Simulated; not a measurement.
# HgAg2I4, r2SCAN: a self-consistent calculation at fixed positions

Program: an electronic-structure code (development build), plane waves with its own PAW datasets. The cell is strained, with displaced atoms. It was generated, and needn't be a real material.

## Input

Lengths are in Å, energies in eV and positions fractional. Keys for the starting density, mixing and convergence are left out.

```yaml
crystal:
  lattice:
    - [6.144424, 0.04219, 0.100998]
    - [0.04219, 6.178356, -0.051077]
    - [0.100998, -0.051077, 6.205444]
  atoms:
    - { symbol: Hg, position: [0.00736, 0.002713, 0.006786] }
    - { symbol: Ag, position: [0.988787, 0.506302, 0.486092] }
    - { symbol: Ag, position: [0.540527, 0.995352, 0.539439] }
    - { symbol: I, position: [0.260052, 0.264959, 0.252209] }
    - { symbol: I, position: [0.247537, 0.730232, 0.767503] }
    - { symbol: I, position: [0.695669, 0.691127, 0.228274] }
    - { symbol: I, position: [0.781469, 0.247582, 0.790606] }
kpoints:
  mp_grid: { grid: [3, 3, 3], shift: [0.5, 0.0, 0.0] }
magnetization:
  spin_polarized: false
scf:
  occupations: { method: fermi_dirac }
  lower_state_search: "off"
hamiltonian:
  pseudopotentials: { kind: paw }
  xc: r2scan
basis:
  ecutwfc: 500
```

## Result

- Free energy: -59149.0711 eV per cell, -8449.8673 eV per atom (its zero depends on the PAW datasets)
- Energy extrapolated to zero smearing: -59149.0711 eV per cell
- Valence electrons: 126
- k-points at the start of the run: 14
- Spin: not polarised

Electrons near each atom are the smooth valence density's integral over a sphere (radii in Å: Hg 1.40, Ag 1.40, I 1.40). The spheres may overlap, only waves up to 11 Å⁻¹ are summed, and the values aren't ionic charges.

| Atom | Electrons |
|---|---|
| Hg 1 | 18.73 |
| Ag 2 | 18.13 |
| Ag 3 | 18.01 |
| I 4 | 15.16 |
| I 5 | 15.17 |
| I 6 | 15.12 |
| I 7 | 15.25 |

Long-wave Fourier components of the smooth valence density, as the integral over the cell of the density times exp(-iG·r), in electrons:

| h k l | d, Å | Re | Im |
|---|---|---|---|
| 0 0 1 | 6.202 | -8.78 | 1.47 |
| 0 1 0 | 6.177 | 9.27 | -0.14 |
| 1 0 0 | 6.141 | 15.3 | 3.55 |
| 1 0 1 | 4.438 | 13.8 | 0.18 |
| 0 1 -1 | 4.414 | 16.5 | -10.4 |
| 1 1 0 | 4.386 | -11.9 | -5.02 |
| 0 1 1 | 4.340 | 13.9 | 7.58 |
| 1 -1 0 | 4.325 | -14.0 | 6.33 |
| 1 0 -1 | 4.294 | 15.8 | -4.03 |
| 1 -1 1 | 3.607 | 34.0 | -50.3 |
| 1 1 1 | 3.601 | 38.6 | 35.1 |
| 1 1 -1 | 3.562 | 50.6 | -44.5 |
| 1 -1 -1 | 3.491 | 42.6 | 45.3 |
| 0 0 2 | 3.101 | -2.64 | -0.14 |

This state isn't known to be the ground state.
